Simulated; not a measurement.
# Hg8I4O4, a composed functional: a self-consistent calculation at fixed positions

Program: an electronic-structure code (development build), plane waves with its own PAW datasets. The cell is a known structure type with other elements put in, at an estimated volume, with no exact symmetry. It was generated, and needn't be a real material.

## Input

Lengths are in Å, energies in eV and positions fractional. Keys for the starting density, mixing and convergence are left out.

```yaml
crystal:
  lattice:
    - [0.02015157, 6.86161592, 0.03389495]
    - [8.81977001, -3.40540121, -0.10878856]
    - [1.42140581, -0.02797671, -6.58731705]
  atoms:
    - { symbol: Hg, position: [0.768363, 0.817538, 0.788374] }
    - { symbol: Hg, position: [0.871094, 0.158691, 0.747311] }
    - { symbol: Hg, position: [0.245068, 0.159413, 0.218201] }
    - { symbol: Hg, position: [0.085394, 0.889737, 0.261328] }
    - { symbol: Hg, position: [0.313437, 0.488376, 0.784526] }
    - { symbol: Hg, position: [0.833124, 0.480754, 0.749163] }
    - { symbol: Hg, position: [0.625416, 0.508902, 0.165607] }
    - { symbol: Hg, position: [0.102848, 0.466848, 0.305376] }
    - { symbol: I, position: [0.503166, 0.244934, 0.634196] }
    - { symbol: I, position: [0.213065, 0.781855, 0.880143] }
    - { symbol: I, position: [0.56395, 0.768901, 0.353245] }
    - { symbol: I, position: [0.788945, 0.232964, 0.187897] }
    - { symbol: O, position: [0.678156, 0.595446, 0.824209] }
    - { symbol: O, position: [0.071461, 0.408894, 0.670961] }
    - { symbol: O, position: [0.323564, 0.378876, 0.159472] }
    - { symbol: O, position: [0.914511, 0.598876, 0.389056] }
kpoints:
  mp_grid: { grid: [3, 2, 3], shift: [0.0, 0.5, 0.5] }
magnetization:
  spin_polarized: false
scf:
  occupations: { method: fermi_dirac }
  lower_state_search: "off"
hamiltonian:
  pseudopotentials: { kind: paw }
  xc: { exchange: r2scan, correlation: pbe }
basis:
  ecutwfc: 500
```

## Result

- Free energy: -142983.4736 eV per cell, -8936.4671 eV per atom (its zero depends on the PAW datasets)
- Energy extrapolated to zero smearing: -142983.4732 eV per cell
- Valence electrons: 252
- k-points at the start of the run: 9
- Spin: not polarised

Electrons near each atom are the smooth valence density's integral over a sphere (radii in Å: Hg 1.40, I 1.40, O 0.95). The spheres may overlap, only waves up to 11 Å⁻¹ are summed, and the values aren't ionic charges.

| Atom | Electrons |
|---|---|
| Hg 1 | 18.67 |
| Hg 2 | 18.50 |
| Hg 3 | 18.98 |
| Hg 4 | 18.62 |
| Hg 5 | 18.90 |
| Hg 6 | 18.89 |
| Hg 7 | 18.62 |
| Hg 8 | 18.50 |
| I 9 | 15.15 |
| I 10 | 15.08 |
| I 11 | 15.07 |
| I 12 | 15.14 |
| O 13 | 5.83 |
| O 14 | 5.85 |
| O 15 | 5.79 |
| O 16 | 5.50 |

Long-wave Fourier components of the smooth valence density, as the integral over the cell of the density times exp(-iG·r), in electrons:

| h k l | d, Å | Re | Im |
|---|---|---|---|
| 0 1 0 | 8.612 | -43.1 | -9.60 |
| 0 0 1 | 6.572 | 8.98 | 0.19 |
| 1 0 0 | 6.391 | 17.1 | 11.2 |
| 1 -1 0 | 6.357 | 13.6 | -3.02 |
| 0 1 1 | 5.890 | -6.48 | -5.77 |
| 1 -1 -1 | 4.792 | 27.5 | 6.30 |
| 1 0 1 | 4.758 | -30.1 | -4.26 |
| 0 1 -1 | 4.743 | 3.81 | 16.3 |
| 1 0 -1 | 4.424 | 28.6 | -0.93 |
| 1 1 0 | 4.420 | 6.23 | -6.04 |
| 1 -2 0 | 4.386 | 3.71 | -22.8 |
| 1 -1 1 | 4.375 | -7.82 | -17.5 |
| 0 2 0 | 4.306 | -3.73 | 13.8 |
| 0 2 1 | 4.034 | 4.69 | -3.03 |

This state isn't known to be the ground state.
